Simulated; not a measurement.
# FGeS2, PBE: a self-consistent calculation at fixed positions

Program: an electronic-structure code (development build), plane waves with its own PAW datasets. The cell is a known structure type with other elements put in, then strained and with its atoms displaced. It was generated, and needn't be a real material.

## Input

Lengths are in Å, energies in eV and positions fractional. Keys for the starting density, mixing and convergence are left out.

```yaml
crystal:
  lattice:
    - [3.517818, 0.02047, 0.038025]
    - [-1.741182, 2.951434, -0.046036]
    - [0.057155, -2.031043, 6.419315]
  atoms:
    - { symbol: F, position: [0.510627, 0.01531, 0.503426] }
    - { symbol: Ge, position: [0.986545, 0.98558, 0.996087] }
    - { symbol: S, position: [0.231955, 0.478892, 0.692405] }
    - { symbol: S, position: [0.74315, 0.528438, 0.298398] }
kpoints:
  mp_grid: { grid: [6, 6, 3], shift: [0.5, 0.0, 0.5] }
magnetization:
  spin_polarized: false
scf:
  occupations: { method: fermi_dirac }
  lower_state_search: "off"
hamiltonian:
  pseudopotentials: { kind: paw }
  xc: pbe
basis:
  ecutwfc: 420
```

## Result

- Free energy: -6903.0947 eV per cell, -1725.7737 eV per atom (its zero depends on the PAW datasets)
- Energy extrapolated to zero smearing: -6903.0343 eV per cell
- Valence electrons: 33
- k-points at the start of the run: 54
- Spin: not polarised

Electrons near each atom are the smooth valence density's integral over a sphere (radii in Å: F 0.96, Ge 1.40, S 1.32). The spheres may overlap, only waves up to 11 Å⁻¹ are summed, and the values aren't ionic charges.

| Atom | Electrons |
|---|---|
| F 1 | 6.59 |
| Ge 2 | 12.45 |
| S 3 | 4.93 |
| S 4 | 4.93 |

Long-wave Fourier components of the smooth valence density, as its integral over the cell times exp(-iG·r), in electrons:

| h k l | d, Å | Re | Im |
|---|---|---|---|
| 0 0 1 | 6.399 | 2.73 | 0.35 |
| 0 0 2 | 3.200 | 10.9 | 0.00 |
| 1 0 0 | 3.007 | 4.30 | 1.16 |
| 1 -1 0 | 2.959 | 4.68 | -0.17 |
| 0 1 -1 | 2.935 | 4.93 | 0.97 |
| 1 -1 1 | 2.893 | 10.1 | -0.37 |
| 1 0 -1 | 2.890 | 10.1 | 0.12 |
| 0 1 0 | 2.815 | 9.95 | 0.44 |
| 1 0 1 | 2.579 | 17.0 | 0.90 |
| 0 1 -2 | 2.541 | 16.7 | -0.15 |
| 1 -1 -1 | 2.518 | 16.6 | 0.23 |
| 1 -1 2 | 2.401 | 5.12 | 0.67 |
| 1 0 -2 | 2.373 | 5.27 | 0.44 |
| 0 1 1 | 2.325 | 4.78 | 1.48 |

This state isn't known to be the ground state.
